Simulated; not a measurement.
# As4Ca2Zn4, PBE: a self-consistent calculation at fixed positions

Program: an electronic-structure code (development build), plane waves with its own PAW datasets. The cell is strained, with displaced atoms. It was generated, and needn't be a real material.

## Input

Lengths are in Å, energies in eV and positions fractional. Keys for the starting density, mixing and convergence are left out.

```yaml
crystal:
  lattice:
    - [6.225344, 3.630211, 0.028588]
    - [-2.093692, 3.662388, -0.011574]
    - [0.033822, -0.002983, 7.035443]
  atoms:
    - { symbol: As, position: [0.166089, 0.509838, 0.239764] }
    - { symbol: As, position: [0.674105, 0.96908, 0.265407] }
    - { symbol: As, position: [0.333527, 0.999066, 0.733768] }
    - { symbol: As, position: [0.840878, 0.523642, 0.740718] }
    - { symbol: Ca, position: [0.02028, 0.006219, 0.994378] }
    - { symbol: Ca, position: [0.471009, 0.475628, 0.990475] }
    - { symbol: Zn, position: [0.169568, 0.508268, 0.623309] }
    - { symbol: Zn, position: [0.674899, 0.010945, 0.643914] }
    - { symbol: Zn, position: [0.341695, 0.996781, 0.369682] }
    - { symbol: Zn, position: [0.848662, 0.495213, 0.3782] }
kpoints:
  mp_grid: { grid: [3, 4, 3], shift: [0.0, 0.0, 0.0] }
magnetization:
  spin_polarized: false
scf:
  occupations: { method: fermi_dirac }
  lower_state_search: "off"
hamiltonian:
  pseudopotentials: { kind: paw }
  xc: pbe
basis:
  ecutwfc: 420
```

## Result

- Free energy: -36340.5155 eV per cell, -3634.0515 eV per atom (its zero depends on the PAW datasets)
- Energy extrapolated to zero smearing: -36340.5094 eV per cell
- Valence electrons: 128
- k-points at the start of the run: 19
- Spin: not polarised

Electrons near each atom are the smooth valence density's integral over a sphere (radii in Å: As 1.40, Ca 1.40, Zn 1.40). The spheres may overlap, only waves up to 11 Å⁻¹ are summed, and the values aren't ionic charges.

| Atom | Electrons |
|---|---|
| As 1 | 14.29 |
| As 2 | 14.18 |
| As 3 | 14.30 |
| As 4 | 14.26 |
| Ca 5 | 8.45 |
| Ca 6 | 8.45 |
| Zn 7 | 11.28 |
| Zn 8 | 11.28 |
| Zn 9 | 11.26 |
| Zn 10 | 11.30 |

Long-wave Fourier components of the smooth valence density, as its integral over the cell times exp(-iG·r), in electrons:

| h k l | d, Å | Re | Im |
|---|---|---|---|
| 1 0 0 | 7.206 | 1.97 | -2.74 |
| 0 0 1 | 7.035 | -15.6 | 1.46 |
| 1 0 1 | 5.054 | -0.54 | -3.56 |
| 1 0 -1 | 5.014 | 0.92 | -2.65 |
| 0 1 0 | 4.218 | 0.00 | 3.33 |
| 1 1 0 | 3.654 | -30.5 | 2.99 |
| 1 -1 0 | 3.627 | -27.4 | 0.57 |
| 0 1 -1 | 3.627 | -2.28 | -2.01 |
| 0 1 1 | 3.609 | 0.35 | -0.78 |
| 2 0 0 | 3.603 | -27.2 | 3.57 |
| 0 0 2 | 3.518 | -33.6 | -1.39 |
| 1 1 -1 | 3.244 | 11.8 | 0.93 |
| 1 1 1 | 3.242 | 36.7 | 2.92 |
| 1 -1 1 | 3.235 | 42.3 | 0.94 |

This state isn't known to be the ground state.
